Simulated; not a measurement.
# Rh4Ti4Sb4, r2SCAN: a self-consistent calculation at fixed positions

Program: an electronic-structure code (development build), plane waves with its own PAW datasets. The cell is a known structure type with other elements put in, then strained and with its atoms displaced. It was generated, and needn't be a real material.

## Input

Lengths are in Å, energies in eV and positions fractional. Keys for the starting density, mixing and convergence are left out.

```yaml
crystal:
  lattice:
    - [6.875478, -0.117377, 0.17099]
    - [-0.070715, 4.109337, 0.01198]
    - [0.199443, 0.023195, 8.048117]
  atoms:
    - { symbol: Rh, position: [0.858739, 0.255341, 0.06714] }
    - { symbol: Rh, position: [0.639463, 0.748775, 0.576759] }
    - { symbol: Rh, position: [0.355424, 0.227436, 0.436132] }
    - { symbol: Rh, position: [0.133138, 0.771368, 0.93442] }
    - { symbol: Ti, position: [0.965727, 0.221689, 0.68237] }
    - { symbol: Ti, position: [0.511035, 0.774477, 0.187605] }
    - { symbol: Ti, position: [0.465399, 0.244692, 0.807311] }
    - { symbol: Ti, position: [0.026754, 0.744915, 0.32048] }
    - { symbol: Sb, position: [0.257117, 0.227163, 0.128559] }
    - { symbol: Sb, position: [0.269643, 0.772109, 0.622932] }
    - { symbol: Sb, position: [0.727101, 0.219837, 0.369698] }
    - { symbol: Sb, position: [0.761282, 0.763789, 0.887553] }
kpoints:
  mp_grid: { grid: [3, 5, 3], shift: [0.5, 0.0, 0.0] }
magnetization:
  spin_polarized: false
scf:
  occupations: { method: fermi_dirac }
  lower_state_search: "off"
hamiltonian:
  pseudopotentials: { kind: paw }
  xc: r2scan
basis:
  ecutwfc: 500
```

## Result

- Free energy: -61681.3834 eV per cell, -5140.1153 eV per atom (its zero depends on the PAW datasets)
- Energy extrapolated to zero smearing: -61681.2779 eV per cell
- Valence electrons: 176
- k-points at the start of the run: 23
- Spin: not polarised

Electrons near each atom are the smooth valence density's integral over a sphere (radii in Å: Rh 1.40, Ti 1.40, Sb 1.40). The spheres may overlap, only waves up to 11 Å⁻¹ are summed, and the values aren't ionic charges.

| Atom | Electrons |
|---|---|
| Rh 1 | 16.37 |
| Rh 2 | 16.38 |
| Rh 3 | 16.50 |
| Rh 4 | 16.34 |
| Ti 5 | 10.57 |
| Ti 6 | 10.71 |
| Ti 7 | 10.61 |
| Ti 8 | 10.56 |
| Sb 9 | 13.41 |
| Sb 10 | 13.48 |
| Sb 11 | 13.41 |
| Sb 12 | 13.41 |

Long-wave Fourier components of the smooth valence density, as the integral over the cell of the density times exp(-iG·r), in electrons:

| h k l | d, Å | Re | Im |
|---|---|---|---|
| 0 0 1 | 8.040 | -0.08 | -0.22 |
| 1 0 0 | 6.866 | -2.59 | -0.92 |
| 1 0 1 | 5.355 | 20.1 | 2.27 |
| 1 0 -1 | 5.098 | 21.7 | 1.06 |
| 0 1 0 | 4.107 | 12.3 | 0.23 |
| 0 0 2 | 4.020 | 10.7 | -1.90 |
| 0 1 1 | 3.668 | -19.7 | 0.53 |
| 0 1 -1 | 3.647 | 17.7 | 0.80 |
| 1 -1 0 | 3.580 | -1.01 | -4.17 |
| 1 0 2 | 3.547 | -5.01 | 3.55 |
| 1 1 0 | 3.473 | -0.95 | -1.19 |
| 2 0 0 | 3.433 | -17.3 | 4.52 |
| 1 0 -2 | 3.396 | 9.92 | -2.39 |
| 1 -1 1 | 3.295 | -3.31 | 3.16 |

This state isn't known to be the ground state.
